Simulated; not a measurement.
# PrPd5, PBE: a self-consistent calculation at fixed positions

Program: an electronic-structure code (development build), plane waves with its own PAW datasets. The cell is a known structure type with other elements put in, then strained and with its atoms displaced. It was generated, and needn't be a real material.

## Input

Lengths are in Å, energies in eV and positions fractional. Keys for the starting density, mixing and convergence are left out.

```yaml
crystal:
  lattice:
    - [2.634469, 4.591399, -0.007343]
    - [-2.622972, 4.584761, 0.004191]
    - [-0.009457, -0.001492, 4.340512]
  atoms:
    - { symbol: Pr, position: [0.977813, 0.040576, 0.940153] }
    - { symbol: Pd, position: [0.537949, 0.490528, 0.51818] }
    - { symbol: Pd, position: [0.516682, 0.966818, 0.453889] }
    - { symbol: Pd, position: [0.956963, 0.474758, 0.538218] }
    - { symbol: Pd, position: [0.363671, 0.344329, 0.988867] }
    - { symbol: Pd, position: [0.634575, 0.702785, 0.031406] }
kpoints:
  mp_grid: { grid: [4, 4, 4], shift: [0.0, 0.5, 0.0] }
magnetization:
  spin_polarized: false
scf:
  occupations: { method: methfessel_paxton, width: 0.022 }
  lower_state_search: "off"
hamiltonian:
  pseudopotentials: { kind: paw }
  xc: pbe
basis:
  ecutwfc: 420
```

## Result

- Free energy: -41797.8601 eV per cell, -6966.3100 eV per atom (its zero depends on the PAW datasets)
- Energy extrapolated to zero smearing: -41797.8601 eV per cell
- Valence electrons: 103
- k-points at the start of the run: 32
- Spin: not polarised

Electrons near each atom are the smooth valence density's integral over a sphere (radii in Å: Pr 1.40, Pd 1.40). The spheres may overlap, only waves up to 11 Å⁻¹ are summed, and the values aren't ionic charges.

| Atom | Electrons |
|---|---|
| Pr 1 | 10.42 |
| Pd 2 | 17.85 |
| Pd 3 | 17.74 |
| Pd 4 | 17.75 |
| Pd 5 | 17.42 |
| Pd 6 | 17.77 |

Long-wave Fourier components of the smooth valence density, as its integral over the cell times exp(-iG·r), in electrons:

| h k l | d, Å | Re | Im |
|---|---|---|---|
| 1 1 0 | 4.588 | -16.6 | -9.65 |
| 1 0 0 | 4.567 | -25.7 | 10.1 |
| 0 1 0 | 4.557 | -19.1 | -0.53 |
| 0 0 1 | 4.340 | -5.86 | 2.24 |
| 1 1 -1 | 3.154 | 8.05 | 3.74 |
| 1 0 -1 | 3.153 | 0.21 | -14.7 |
| 1 1 1 | 3.152 | 5.08 | 14.5 |
| 0 1 1 | 3.148 | 12.2 | -5.15 |
| 1 0 1 | 3.140 | 2.90 | 1.41 |
| 0 1 -1 | 3.138 | 2.57 | 5.32 |
| 2 1 0 | 2.647 | 17.0 | -5.12 |
| 1 2 0 | 2.641 | 12.5 | -3.81 |
| 1 -1 0 | 2.629 | 13.4 | 3.77 |
| 2 2 0 | 2.294 | 14.4 | 8.11 |

This state isn't known to be the ground state.
